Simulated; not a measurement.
# O2Si4N4, PBEsol: a self-consistent calculation at fixed positions

Program: an electronic-structure code (development build), plane waves with its own PAW datasets. The cell matches entry 2300529 of the Crystallography Open Database, at 0.973 times its volume per atom.

## Input

Lengths are in Å, energies in eV and positions fractional. Keys for the starting density, mixing and convergence are left out.

```yaml
crystal:
  lattice:
    - [4.38350329, 2.70135186, 0.0]
    - [4.38350329, -2.70135186, 0.0]
    - [0.0, 0.0, -4.78038202]
  atoms:
    - { symbol: O, position: [0.217, 0.783, 0.77] }
    - { symbol: O, position: [0.783, 0.217, 0.27] }
    - { symbol: Si, position: [0.326, 0.032, 0.703] }
    - { symbol: Si, position: [0.674, 0.968, 0.203] }
    - { symbol: Si, position: [0.968, 0.674, 0.703] }
    - { symbol: Si, position: [0.032, 0.326, 0.203] }
    - { symbol: "N", position: [0.3419, 0.0879, 0.36] }
    - { symbol: "N", position: [0.6581, 0.9121, 0.86] }
    - { symbol: "N", position: [0.9121, 0.6581, 0.36] }
    - { symbol: "N", position: [0.0879, 0.3419, 0.86] }
kpoints:
  mp_grid: { grid: [4, 4, 4], shift: [0.0, 0.0, 0.0] }
magnetization:
  spin_polarized: false
scf:
  occupations: { method: tetrahedron }
  lower_state_search: "off"
hamiltonian:
  pseudopotentials: { kind: paw }
  xc: pbesol
basis:
  ecutwfc: 420
```

## Result

- Free energy: -5133.3948 eV per cell, -513.3395 eV per atom (its zero depends on the PAW datasets)
- Valence electrons: 48
- k-points at the start of the run: 21
- Spin: not polarised

Electrons near each atom are the smooth valence density's integral over a sphere (radii in Å: O 0.95, Si 1.40, N 1.02). The spheres may overlap, only waves up to 11 Å⁻¹ are summed, and the values aren't ionic charges.

| Atom | Electrons |
|---|---|
| O 1 | 5.93 |
| O 2 | 5.93 |
| Si 3 | 6.38 |
| Si 4 | 6.38 |
| Si 5 | 6.38 |
| Si 6 | 6.38 |
| N 7 | 5.44 |
| N 8 | 5.44 |
| N 9 | 5.44 |
| N 10 | 5.44 |

Long-wave Fourier components of the smooth valence density, as its integral over the cell times exp(-iG·r), in electrons:

| h k l | d, Å | Re | Im |
|---|---|---|---|
| 0 1 0 | 4.599 | 7.03 | 0.00 |
| 1 0 0 | 4.599 | 7.03 | 0.00 |
| 1 1 0 | 4.383 | -9.84 | 0.00 |
| 0 1 1 | 3.314 | -8.96 | -0.85 |
| 0 1 -1 | 3.314 | 8.96 | -0.85 |
| 1 0 1 | 3.314 | 8.96 | 0.85 |
| 1 0 -1 | 3.314 | -8.96 | 0.85 |
| 1 -1 0 | 2.701 | -8.73 | 0.00 |
| 1 2 0 | 2.570 | -4.97 | 0.00 |
| 2 1 0 | 2.570 | -4.97 | 0.00 |
| 0 0 2 | 2.390 | -10.9 | 12.4 |
| 1 -1 1 | 2.352 | -4.25 | 7.36 |
| 1 -1 -1 | 2.352 | 4.25 | 7.36 |
| 0 2 0 | 2.300 | -6.24 | 0.00 |

This state isn't known to be the ground state.
